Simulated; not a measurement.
# Hf2Zn4, a composed functional: a self-consistent calculation at fixed positions

Program: an electronic-structure code (development build), plane waves with its own PAW datasets. The cell is strained, with displaced atoms. It was generated, and needn't be a real material.

## Input

Lengths are in Å, energies in eV and positions fractional. Keys for the starting density, mixing and convergence are left out.

```yaml
crystal:
  lattice:
    - [0.004897, 3.73741, 3.743656]
    - [3.72585, 0.01061, 3.737943]
    - [3.739881, 3.745729, -0.003422]
  atoms:
    - { symbol: Hf, position: [0.019123, 0.007927, 0.96999] }
    - { symbol: Hf, position: [0.262205, 0.257559, 0.198999] }
    - { symbol: Zn, position: [0.603219, 0.61241, 0.64175] }
    - { symbol: Zn, position: [0.132998, 0.597693, 0.658827] }
    - { symbol: Zn, position: [0.602092, 0.637969, 0.138453] }
    - { symbol: Zn, position: [0.578473, 0.152287, 0.625774] }
kpoints:
  mp_grid: { grid: [4, 4, 4], shift: [0.0, 0.5, 0.5] }
magnetization:
  spin_polarized: false
scf:
  occupations: { method: fermi_dirac }
  lower_state_search: "off"
hamiltonian:
  pseudopotentials: { kind: paw }
  xc: { exchange: rpbe, correlation: lda }
basis:
  ecutwfc: 420
```

## Result

- Free energy: -45065.7891 eV per cell, -7510.9649 eV per atom (its zero depends on the PAW datasets)
- Energy extrapolated to zero smearing: -45065.6911 eV per cell
- Valence electrons: 100
- k-points at the start of the run: 32
- Spin: not polarised

Electrons near each atom are the smooth valence density's integral over a sphere (radii in Å: Hf 1.40, Zn 1.40). The spheres may overlap, only waves up to 11 Å⁻¹ are summed, and the values aren't ionic charges.

| Atom | Electrons |
|---|---|
| Hf 1 | 23.87 |
| Hf 2 | 23.92 |
| Zn 3 | 11.48 |
| Zn 4 | 11.54 |
| Zn 5 | 11.45 |
| Zn 6 | 11.52 |

Long-wave Fourier components of the smooth valence density, as its integral over the cell times exp(-iG·r), in electrons:

| h k l | d, Å | Re | Im |
|---|---|---|---|
| 0 0 1 | 4.324 | 15.1 | -0.39 |
| 1 1 1 | 4.319 | 2.06 | 7.69 |
| 1 0 0 | 4.311 | 1.19 | -14.2 |
| 0 1 0 | 4.303 | 3.53 | -10.4 |
| 1 1 0 | 3.743 | 0.17 | -0.80 |
| 1 0 1 | 3.736 | 5.42 | -3.39 |
| 0 1 1 | 3.730 | 3.12 | -2.88 |
| 1 1 2 | 2.647 | 28.8 | 10.4 |
| 1 0 -1 | 2.645 | 29.4 | -9.88 |
| 2 1 1 | 2.645 | 31.0 | 3.53 |
| 0 1 -1 | 2.643 | 29.5 | -3.79 |
| 1 2 1 | 2.639 | 31.4 | 0.61 |
| 1 -1 0 | 2.633 | 32.3 | -1.17 |
| 1 1 -1 | 2.258 | 18.2 | -25.7 |

This state isn't known to be the ground state.
